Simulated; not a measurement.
# Cd2Re2O6, a composed functional: a self-consistent calculation at fixed positions

Program: an electronic-structure code (development build), plane waves with its own PAW datasets. The cell is a known structure type with other elements put in, at an estimated volume. It was generated, and needn't be a real material.

## Input

Lengths are in Å, energies in eV and positions fractional. Keys for the starting density, mixing and convergence are left out.

```yaml
crystal:
  lattice:
    - [5.50841136, 0.0, 0.0]
    - [-2.75420517, 4.7704276, 0.0]
    - [0.0, -3.18028137, 4.57145717]
  atoms:
    - { symbol: Cd, position: [0.0, 0.0, 0.0] }
    - { symbol: Cd, position: [0.5, 0.0, 0.5] }
    - { symbol: Re, position: [0.22155, 0.4431, 0.66465] }
    - { symbol: Re, position: [0.72155, 0.4431, 0.16465] }
    - { symbol: O, position: [0.40199, 0.92428, 0.86017] }
    - { symbol: O, position: [0.93589, 0.33788, 0.86017] }
    - { symbol: O, position: [0.52229, 0.45818, 0.86017] }
    - { symbol: O, position: [0.43589, 0.45818, 0.36017] }
    - { symbol: O, position: [0.02229, 0.92428, 0.36017] }
    - { symbol: O, position: [0.90199, 0.33788, 0.36017] }
kpoints:
  mp_grid: { grid: [4, 5, 4], shift: [0.0, 0.0, 0.0] }
magnetization:
  spin_polarized: false
scf:
  occupations: { method: gaussian, width: 0.0593 }
  lower_state_search: "off"
hamiltonian:
  pseudopotentials: { kind: paw }
  xc: { exchange: { rpw86: 0.83, b88: 0.17 }, correlation: vwn5 }
basis:
  ecutwfc: 420
```

## Result

- Free energy: -42229.3837 eV per cell, -4222.9384 eV per atom (its zero depends on the PAW datasets)
- Energy extrapolated to zero smearing: -42229.3744 eV per cell
- Valence electrons: 106
- k-points at the start of the run: 42
- Spin: not polarised

Electrons near each atom are the smooth valence density's integral over a sphere (radii in Å: Cd 1.40, Re 1.40, O 0.95). The spheres may overlap, only waves up to 11 Å⁻¹ are summed, and the values aren't ionic charges.

| Atom | Electrons |
|---|---|
| Cd 1 | 18.70 |
| Cd 2 | 18.70 |
| Re 3 | 14.21 |
| Re 4 | 14.21 |
| O 5 | 5.81 |
| O 6 | 5.81 |
| O 7 | 5.81 |
| O 8 | 5.81 |
| O 9 | 5.81 |
| O 10 | 5.81 |

Long-wave Fourier components of the smooth valence density, as its integral over the cell times exp(-iG·r), in electrons:

| h k l | d, Å | Re | Im |
|---|---|---|---|
| 1 0 -1 | 3.916 | 5.92 | 13.7 |
| 1 -1 1 | 3.916 | 5.93 | -13.7 |
| 0 1 0 | 3.916 | 5.92 | -13.7 |
| 0 1 -2 | 2.784 | 32.3 | -3.62 |
| 1 0 1 | 2.784 | 32.3 | 3.62 |
| 1 -1 -1 | 2.784 | 32.3 | -3.63 |
| 2 -1 0 | 2.754 | 30.8 | 0.00 |
| 1 1 -1 | 2.754 | 30.8 | 0.00 |
| 1 -2 1 | 2.754 | 30.8 | 0.00 |
| 1 -2 2 | 2.359 | 8.14 | -6.71 |
| 2 -1 1 | 2.359 | -8.14 | 6.71 |
| 2 -1 -1 | 2.359 | 8.14 | 6.71 |
| 1 1 0 | 2.359 | 8.14 | -6.71 |
| 1 1 -2 | 2.359 | -8.14 | -6.71 |

This state isn't known to be the ground state.
